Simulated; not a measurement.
# Se4Bi4Cl4, r2SCAN: a self-consistent calculation at fixed positions

Program: an electronic-structure code (development build), plane waves with its own PAW datasets. The cell is a known structure type with other elements put in, then strained and with its atoms displaced. It was generated, and needn't be a real material. It carries a charge of +1 e.

## Input

Lengths are in Å, energies in eV and positions fractional. Keys for the starting density, mixing and convergence are left out.

```yaml
crystal:
  lattice:
    - [8.020952, 0.072575, -0.122485]
    - [0.037412, 4.254014, 0.058055]
    - [-0.157903, 0.145185, 10.32331]
  atoms:
    - { symbol: Se, position: [0.815006, 0.241384, 0.952587] }
    - { symbol: Se, position: [0.684397, 0.745024, 0.453428] }
    - { symbol: Se, position: [0.326052, 0.254342, 0.551308] }
    - { symbol: Se, position: [0.183558, 0.745829, 0.051055] }
    - { symbol: Bi, position: [0.141007, 0.25265, 0.864627] }
    - { symbol: Bi, position: [0.366551, 0.760038, 0.363899] }
    - { symbol: Bi, position: [0.64571, 0.2458, 0.635938] }
    - { symbol: Bi, position: [0.864026, 0.749308, 0.128889] }
    - { symbol: Cl, position: [0.528376, 0.242601, 0.190082] }
    - { symbol: Cl, position: [0.981865, 0.74296, 0.690134] }
    - { symbol: Cl, position: [0.017797, 0.242693, 0.3129] }
    - { symbol: Cl, position: [0.471099, 0.740833, 0.805828] }
kpoints:
  mp_grid: { grid: [3, 4, 2], shift: [0.0, 0.5, 0.5] }
magnetization:
  spin_polarized: false
scf:
  occupations: { method: fermi_dirac, width: 0.1171 }
  lower_state_search: "off"
hamiltonian:
  pseudopotentials: { kind: paw }
  xc: r2scan
total_charge: 1
basis:
  ecutwfc: 500
```

## Result

- Free energy: -75905.1079 eV per cell, -6325.4257 eV per atom (its zero depends on the PAW datasets)
- Energy extrapolated to zero smearing: -75904.9776 eV per cell
- Valence electrons: 151
- k-points at the start of the run: 12
- Spin: not polarised

Electrons near each atom are the smooth valence density's integral over a sphere (radii in Å: Se 1.40, Bi 1.40, Cl 1.28). The spheres may overlap, only waves up to 11 Å⁻¹ are summed, and the values aren't ionic charges.

| Atom | Electrons |
|---|---|
| Se 1 | 14.91 |
| Se 2 | 14.91 |
| Se 3 | 14.89 |
| Se 4 | 14.90 |
| Bi 5 | 12.49 |
| Bi 6 | 12.52 |
| Bi 7 | 12.53 |
| Bi 8 | 12.55 |
| Cl 9 | 6.12 |
| Cl 10 | 6.13 |
| Cl 11 | 6.12 |
| Cl 12 | 6.12 |

Long-wave Fourier components of the smooth valence density, as the integral over the cell of the density times exp(-iG·r), in electrons:

| h k l | d, Å | Re | Im |
|---|---|---|---|
| 0 0 1 | 10.317 | 0.21 | 0.57 |
| 1 0 0 | 8.017 | -0.59 | 0.85 |
| 1 0 -1 | 6.428 | 35.3 | -0.56 |
| 1 0 1 | 6.238 | 35.5 | -0.70 |
| 0 0 2 | 5.158 | 23.4 | -1.34 |
| 1 0 -2 | 4.400 | -6.23 | 1.79 |
| 1 0 2 | 4.278 | 6.43 | 1.56 |
| 0 1 0 | 4.252 | 0.26 | 0.00 |
| 2 0 0 | 4.009 | -21.4 | 1.32 |
| 0 1 1 | 3.971 | 27.2 | -0.82 |
| 0 1 -1 | 3.893 | -26.4 | 1.00 |
| 1 1 0 | 3.786 | 0.85 | 1.25 |
| 2 0 -1 | 3.776 | -13.1 | 0.43 |
| 1 -1 0 | 3.728 | -1.21 | 0.21 |

This state isn't known to be the ground state.
